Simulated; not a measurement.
# Co2ClGa, PBE: a self-consistent calculation at fixed positions

Program: an electronic-structure code (development build), plane waves with its own PAW datasets. The cell is a known structure type with other elements put in, then strained and with its atoms displaced. It was generated, and needn't be a real material.

## Input

Lengths are in Å, energies in eV and positions fractional. Keys for the starting density, mixing and convergence are left out.

```yaml
crystal:
  lattice:
    - [-0.0532, 3.082619, 3.071665]
    - [3.031317, -0.064055, 3.082519]
    - [2.99051, 3.052666, -0.023247]
  atoms:
    - { symbol: Co, position: [0.279763, 0.227226, 0.224327] }
    - { symbol: Co, position: [0.735617, 0.742269, 0.739427] }
    - { symbol: Cl, position: [0.999865, 0.932779, 0.049942] }
    - { symbol: Ga, position: [0.485512, 0.468857, 0.513011] }
kpoints:
  mp_grid: { grid: [5, 5, 5], shift: [0.0, 0.5, 0.5] }
magnetization:
  spin_polarized: false
scf:
  occupations: { method: fermi_dirac }
  lower_state_search: "off"
hamiltonian:
  pseudopotentials: { kind: paw }
  xc: pbe
basis:
  ecutwfc: 420
```

## Result

- Free energy: -15112.4886 eV per cell, -3778.1222 eV per atom (its zero depends on the PAW datasets)
- Energy extrapolated to zero smearing: -15112.3472 eV per cell
- Valence electrons: 54
- k-points at the start of the run: 63
- Spin: not polarised

Electrons near each atom are the smooth valence density's integral over a sphere (radii in Å: Co 1.39, Cl 1.28, Ga 1.40). The spheres may overlap, only waves up to 11 Å⁻¹ are summed, and the values aren't ionic charges.

| Atom | Electrons |
|---|---|
| Co 1 | 16.39 |
| Co 2 | 16.40 |
| Cl 3 | 6.24 |
| Ga 4 | 12.08 |

Long-wave Fourier components of the smooth valence density, as its integral over the cell times exp(-iG·r), in electrons:

| h k l | d, Å | Re | Im |
|---|---|---|---|
| 0 1 0 | 3.595 | -4.60 | -0.10 |
| 1 0 0 | 3.579 | -9.46 | -0.71 |
| 0 0 1 | 3.531 | -4.57 | -0.29 |
| 1 1 1 | 3.496 | -4.32 | -1.35 |
| 1 0 1 | 3.098 | -12.8 | -2.70 |
| 1 1 0 | 3.089 | -13.3 | 2.89 |
| 0 1 1 | 3.036 | -12.1 | -3.85 |
| 1 -1 0 | 2.203 | 29.3 | -4.47 |
| 0 1 -1 | 2.200 | 29.2 | 2.87 |
| 2 1 1 | 2.175 | 28.9 | 4.62 |
| 1 0 -1 | 2.170 | 28.9 | -1.45 |
| 1 2 1 | 2.161 | 28.0 | 8.94 |
| 1 1 2 | 2.136 | 28.3 | 6.06 |
| 1 -1 1 | 1.885 | -8.16 | 0.53 |

This state isn't known to be the ground state.
